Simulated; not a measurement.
# Tl4Ca2Ga8, PBE: a self-consistent calculation at fixed positions

Program: an electronic-structure code (development build), plane waves with its own PAW datasets. The cell is a known structure type with other elements put in, at an estimated volume. It was generated, and needn't be a real material.

## Input

Lengths are in Å, energies in eV and positions fractional. Keys for the starting density, mixing and convergence are left out.

```yaml
crystal:
  lattice:
    - [3.670069, 0.0, 0.0]
    - [1.835034, -6.082018, 0.0]
    - [0.0, 0.0, -11.564773]
  atoms:
    - { symbol: Tl, position: [0.3652, 0.2696, 0.9275] }
    - { symbol: Tl, position: [0.6348, 0.7304, 0.4275] }
    - { symbol: Tl, position: [0.6348, 0.7304, 0.0725] }
    - { symbol: Tl, position: [0.3652, 0.2696, 0.5725] }
    - { symbol: Ca, position: [0.1076, 0.7848, 0.75] }
    - { symbol: Ca, position: [0.8924, 0.2152, 0.25] }
    - { symbol: Ga, position: [0.287, 0.426, 0.372] }
    - { symbol: Ga, position: [0.713, 0.574, 0.872] }
    - { symbol: Ga, position: [0.713, 0.574, 0.628] }
    - { symbol: Ga, position: [0.287, 0.426, 0.128] }
    - { symbol: Ga, position: [0.0, 0.0, 0.0] }
    - { symbol: Ga, position: [0.0, 0.0, 0.5] }
    - { symbol: Ga, position: [0.461, 0.078, 0.75] }
    - { symbol: Ga, position: [0.539, 0.922, 0.25] }
kpoints:
  mp_grid: { grid: [5, 3, 2], shift: [0.0, 0.0, 0.5] }
magnetization:
  spin_polarized: false
scf:
  occupations: { method: gaussian, width: 0.1946 }
  lower_state_search: "off"
hamiltonian:
  pseudopotentials: { kind: paw }
  xc: pbe
basis:
  ecutwfc: 420
```

## Result

- Free energy: -79661.9788 eV per cell, -5690.1413 eV per atom (its zero depends on the PAW datasets)
- Energy extrapolated to zero smearing: -79661.9060 eV per cell
- Valence electrons: 176
- k-points at the start of the run: 8
- Spin: not polarised

Electrons near each atom are the smooth valence density's integral over a sphere (radii in Å: Tl 1.40, Ca 1.40, Ga 1.40). The spheres may overlap, only waves up to 11 Å⁻¹ are summed, and the values aren't ionic charges.

| Atom | Electrons |
|---|---|
| Tl 1 | 11.78 |
| Tl 2 | 11.78 |
| Tl 3 | 11.78 |
| Tl 4 | 11.78 |
| Ca 5 | 9.02 |
| Ca 6 | 9.02 |
| Ga 7 | 12.22 |
| Ga 8 | 12.22 |
| Ga 9 | 12.22 |
| Ga 10 | 12.22 |
| Ga 11 | 12.15 |
| Ga 12 | 12.15 |
| Ga 13 | 12.41 |
| Ga 14 | 12.41 |

Long-wave Fourier components of the smooth valence density, as its integral over the cell times exp(-iG·r), in electrons:

| h k l | d, Å | Re | Im |
|---|---|---|---|
| 0 1 0 | 6.082 | 0.53 | 0.00 |
| 0 0 2 | 5.782 | 7.86 | 0.00 |
| 0 1 1 | 5.383 | -1.57 | 0.00 |
| 0 1 -1 | 5.383 | 1.57 | 0.00 |
| 0 1 2 | 4.191 | -1.96 | 0.00 |
| 0 1 -2 | 4.191 | -1.96 | 0.00 |
| 1 0 0 | 3.514 | -20.0 | 0.00 |
| 1 1 0 | 3.514 | -20.0 | 0.00 |
| 1 0 1 | 3.362 | -4.55 | 0.00 |
| 1 0 -1 | 3.362 | 4.55 | 0.00 |
| 1 1 1 | 3.362 | 4.55 | 0.00 |
| 1 1 -1 | 3.362 | -4.55 | 0.00 |
| 0 1 3 | 3.256 | 20.8 | 0.00 |
| 0 1 -3 | 3.256 | -20.8 | 0.00 |

This state isn't known to be the ground state.
